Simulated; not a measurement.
# Tb4As4Si4, PBE: a self-consistent calculation at fixed positions

Program: an electronic-structure code (development build), plane waves with its own PAW datasets. The cell is a known structure type with other elements put in, then strained and with its atoms displaced. It was generated, and needn't be a real material.

## Input

Lengths are in Å, energies in eV and positions fractional. Keys for the starting density, mixing and convergence are left out.

```yaml
crystal:
  lattice:
    - [7.434399, 0.00118, -0.011031]
    - [0.00069, 4.355188, -0.007584]
    - [-0.01258, -0.014801, 8.509879]
  atoms:
    - { symbol: Tb, position: [0.028623, 0.290542, 0.654718] }
    - { symbol: Tb, position: [0.505335, 0.770389, 0.195006] }
    - { symbol: Tb, position: [0.491394, 0.366307, 0.794495] }
    - { symbol: Tb, position: [0.999422, 0.78108, 0.30866] }
    - { symbol: As, position: [0.150957, 0.345366, 0.047521] }
    - { symbol: As, position: [0.367602, 0.798645, 0.540428] }
    - { symbol: As, position: [0.632806, 0.238681, 0.416997] }
    - { symbol: As, position: [0.875855, 0.740425, 0.924707] }
    - { symbol: Si, position: [0.303038, 0.247782, 0.404751] }
    - { symbol: Si, position: [0.236785, 0.806832, 0.864146] }
    - { symbol: Si, position: [0.787552, 0.21045, 0.174702] }
    - { symbol: Si, position: [0.75409, 0.775488, 0.605827] }
kpoints:
  mp_grid: { grid: [3, 4, 2], shift: [0.0, 0.0, 0.0] }
magnetization:
  spin_polarized: false
scf:
  occupations: { method: fermi_dirac }
  lower_state_search: "off"
hamiltonian:
  pseudopotentials: { kind: paw }
  xc: pbe
basis:
  ecutwfc: 420
```

## Result

- Free energy: -61726.3002 eV per cell, -5143.8583 eV per atom (its zero depends on the PAW datasets)
- Energy extrapolated to zero smearing: -61724.6767 eV per cell
- Valence electrons: 152
- k-points at the start of the run: 14
- Spin: not polarised

Electrons near each atom are the smooth valence density's integral over a sphere (radii in Å: Tb 1.40, As 1.40, Si 1.40). The spheres may overlap, only waves up to 11 Å⁻¹ are summed, and the values aren't ionic charges.

| Atom | Electrons |
|---|---|
| Tb 1 | 16.86 |
| Tb 2 | 16.88 |
| Tb 3 | 16.86 |
| Tb 4 | 16.89 |
| As 5 | 13.87 |
| As 6 | 14.12 |
| As 7 | 14.18 |
| As 8 | 13.80 |
| Si 9 | 3.41 |
| Si 10 | 3.15 |
| Si 11 | 3.31 |
| Si 12 | 3.08 |

Long-wave Fourier components of the smooth valence density, as its integral over the cell times exp(-iG·r), in electrons:

| h k l | d, Å | Re | Im |
|---|---|---|---|
| 0 0 1 | 8.510 | -6.99 | -3.02 |
| 1 0 0 | 7.434 | -0.85 | -4.72 |
| 1 0 -1 | 5.607 | 3.41 | -2.16 |
| 1 0 1 | 5.591 | 13.6 | 2.03 |
| 0 1 0 | 4.355 | -10.1 | 5.25 |
| 0 0 2 | 4.255 | -6.05 | 2.55 |
| 0 1 -1 | 3.882 | -35.9 | 18.9 |
| 0 1 1 | 3.872 | 12.9 | -8.31 |
| 1 1 0 | 3.758 | -3.10 | 4.37 |
| 1 -1 0 | 3.757 | 2.30 | 3.84 |
| 2 0 0 | 3.717 | 40.6 | -1.71 |
| 1 0 -2 | 3.698 | 24.4 | -3.32 |
| 1 0 2 | 3.688 | -12.0 | -8.59 |
| 1 1 -1 | 3.444 | -25.1 | 8.48 |

This state isn't known to be the ground state.
